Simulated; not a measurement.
# Cs2PAgCl6, r2SCAN: a self-consistent calculation at fixed positions

Program: an electronic-structure code (development build), plane waves with its own PAW datasets. The cell is a known structure type with other elements put in, at an estimated volume, with no exact symmetry. It was generated, and needn't be a real material.

## Input

Lengths are in Å, energies in eV and positions fractional. Keys for the starting density, mixing and convergence are left out.

```yaml
crystal:
  lattice:
    - [-0.05442666, 5.35836177, 5.48123204]
    - [5.21326475, -0.01869295, 5.44549933]
    - [5.23098483, 5.34034913, -0.03641402]
  atoms:
    - { symbol: Cs, position: [0.246026, 0.26327, 0.243764] }
    - { symbol: Cs, position: [0.753731, 0.742603, 0.754562] }
    - { symbol: P, position: [0.993925, 0.001062, 0.006836] }
    - { symbol: Ag, position: [0.501626, 0.487425, 0.504118] }
    - { symbol: Cl, position: [0.762247, 0.244713, 0.243841] }
    - { symbol: Cl, position: [0.25612, 0.745857, 0.251857] }
    - { symbol: Cl, position: [0.242574, 0.753942, 0.755572] }
    - { symbol: Cl, position: [0.753555, 0.234294, 0.759698] }
    - { symbol: Cl, position: [0.234607, 0.2534, 0.75322] }
    - { symbol: Cl, position: [0.749983, 0.759805, 0.246404] }
kpoints:
  mp_grid: { grid: [3, 3, 3], shift: [0.0, 0.5, 0.0] }
magnetization:
  spin_polarized: false
scf:
  occupations: { method: fermi_dirac }
  lower_state_search: "off"
hamiltonian:
  pseudopotentials: { kind: paw }
  xc: r2scan
basis:
  ecutwfc: 500
```

## Result

- Free energy: -26248.7136 eV per cell, -2624.8714 eV per atom (its zero depends on the PAW datasets)
- Energy extrapolated to zero smearing: -26248.7133 eV per cell
- Valence electrons: 84
- k-points at the start of the run: 14
- Spin: not polarised

Electrons near each atom are the smooth valence density's integral over a sphere (radii in Å: Cs 1.40, P 1.39, Ag 1.40, Cl 1.28). The spheres may overlap, only waves up to 11 Å⁻¹ are summed, and the values aren't ionic charges.

| Atom | Electrons |
|---|---|
| Cs 1 | 6.67 |
| Cs 2 | 6.67 |
| P 3 | 3.67 |
| Ag 4 | 17.83 |
| Cl 5 | 6.17 |
| Cl 6 | 6.15 |
| Cl 7 | 6.16 |
| Cl 8 | 6.15 |
| Cl 9 | 6.15 |
| Cl 10 | 6.14 |

Long-wave Fourier components of the smooth valence density, as its integral over the cell times exp(-iG·r), in electrons:

| h k l | d, Å | Re | Im |
|---|---|---|---|
| 1 0 0 | 6.232 | -11.8 | 0.26 |
| 0 0 1 | 6.203 | -11.9 | 0.29 |
| 0 1 0 | 6.177 | -13.1 | -1.28 |
| 1 1 1 | 6.147 | -12.8 | -0.77 |
| 1 1 0 | 5.481 | 18.9 | 1.62 |
| 1 0 1 | 5.359 | 18.9 | 0.50 |
| 0 1 1 | 5.249 | 18.9 | 0.64 |
| 0 1 -1 | 3.832 | 16.3 | 0.91 |
| 2 1 1 | 3.831 | 16.3 | 0.01 |
| 1 0 -1 | 3.817 | 16.3 | 0.14 |
| 1 2 1 | 3.766 | 16.0 | 2.33 |
| 1 -1 0 | 3.763 | 16.1 | 0.81 |
| 1 1 2 | 3.737 | 16.0 | 0.58 |
| 2 1 0 | 3.300 | -12.1 | -0.76 |

This state isn't known to be the ground state.
